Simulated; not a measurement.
# Ga9K3Sn, a composed functional: a self-consistent calculation at fixed positions

Program: an electronic-structure code (development build), plane waves with its own PAW datasets. The cell is a crystal's, with a point defect. It was generated, and needn't be a real material.

## Input

Lengths are in Å, energies in eV and positions fractional. Keys for the starting density, mixing and convergence are left out.

```yaml
crystal:
  lattice:
    - [0.019098, 6.579117, 0.002802]
    - [6.631545, 0.019098, 0.02825]
    - [3.292025, 3.295806, -7.736191]
  atoms:
    - { symbol: Ga, position: [0.394409, 0.683264, 0.205921] }
    - { symbol: Ga, position: [0.319477, 0.587797, 0.780038] }
    - { symbol: Ga, position: [0.411018, 0.0715, 0.202304] }
    - { symbol: Ga, position: [0.946279, 0.623396, 0.767727] }
    - { symbol: Ga, position: [0.247568, 0.40476, 0.555278] }
    - { symbol: Ga, position: [0.531226, 0.734261, 0.456947] }
    - { symbol: Ga, position: [0.230619, 0.02186, 0.569943] }
    - { symbol: Ga, position: [0.994752, 0.736106, 0.467861] }
    - { symbol: K, position: [0.857002, 0.366473, 0.268033] }
    - { symbol: K, position: [0.635808, 0.131525, 0.729908] }
    - { symbol: K, position: [0.029091, 0.987148, 0.018327] }
    - { symbol: Ga, position: [0.500839, 0.490951, 0.984503] }
    - { symbol: Sn, position: [0.649881, 0.629047, 0.700469] }
kpoints:
  mp_grid: { grid: [3, 3, 3], shift: [0.0, 0.0, 0.0] }
magnetization:
  spin_polarized: false
scf:
  occupations: { method: gaussian, width: 0.0228 }
  lower_state_search: "off"
hamiltonian:
  pseudopotentials: { kind: paw }
  xc:
    exchange: { pbe: { weight: 1.0, kappa: 0.879, mu: 0.2641 } }
    correlation: pbe
basis:
  ecutwfc: 420
```

## Result

- Free energy: -44941.7312 eV per cell, -3457.0562 eV per atom (its zero depends on the PAW datasets)
- Energy extrapolated to zero smearing: -44941.7303 eV per cell
- Valence electrons: 158
- k-points at the start of the run: 14
- Spin: not polarised

Electrons near each atom are the smooth valence density's integral over a sphere (radii in Å: Ga 1.40, K 1.40, Sn 1.40). The spheres may overlap, only waves up to 11 Å⁻¹ are summed, and the values aren't ionic charges.

| Atom | Electrons |
|---|---|
| Ga 1 | 11.91 |
| Ga 2 | 12.83 |
| Ga 3 | 11.88 |
| Ga 4 | 12.38 |
| Ga 5 | 12.02 |
| Ga 6 | 12.15 |
| Ga 7 | 11.89 |
| Ga 8 | 12.17 |
| K 9 | 7.81 |
| K 10 | 7.85 |
| K 11 | 7.81 |
| Ga 12 | 12.40 |
| Sn 13 | 13.42 |

Long-wave Fourier components of the smooth valence density, as its integral over the cell times exp(-iG·r), in electrons:

| h k l | d, Å | Re | Im |
|---|---|---|---|
| 0 0 1 | 7.752 | -21.3 | 16.7 |
| 0 1 0 | 6.116 | -25.3 | 32.8 |
| 0 1 1 | 6.078 | -10.7 | -34.3 |
| 1 0 0 | 6.058 | -22.9 | -21.0 |
| 1 0 1 | 6.054 | -15.0 | 15.7 |
| 1 1 1 | 4.684 | 7.57 | 0.90 |
| 1 -1 0 | 4.657 | 11.7 | -3.60 |
| 0 1 -1 | 4.093 | 4.83 | 7.71 |
| 1 0 -1 | 4.066 | -3.95 | -0.44 |
| 1 0 2 | 4.062 | -3.84 | -4.41 |
| 0 1 2 | 4.059 | -0.09 | -13.4 |
| 1 1 0 | 4.021 | 6.02 | -7.71 |
| 1 -1 1 | 4.002 | 4.27 | 14.9 |
| 1 1 2 | 3.997 | 0.34 | 10.6 |

This state isn't known to be the ground state.
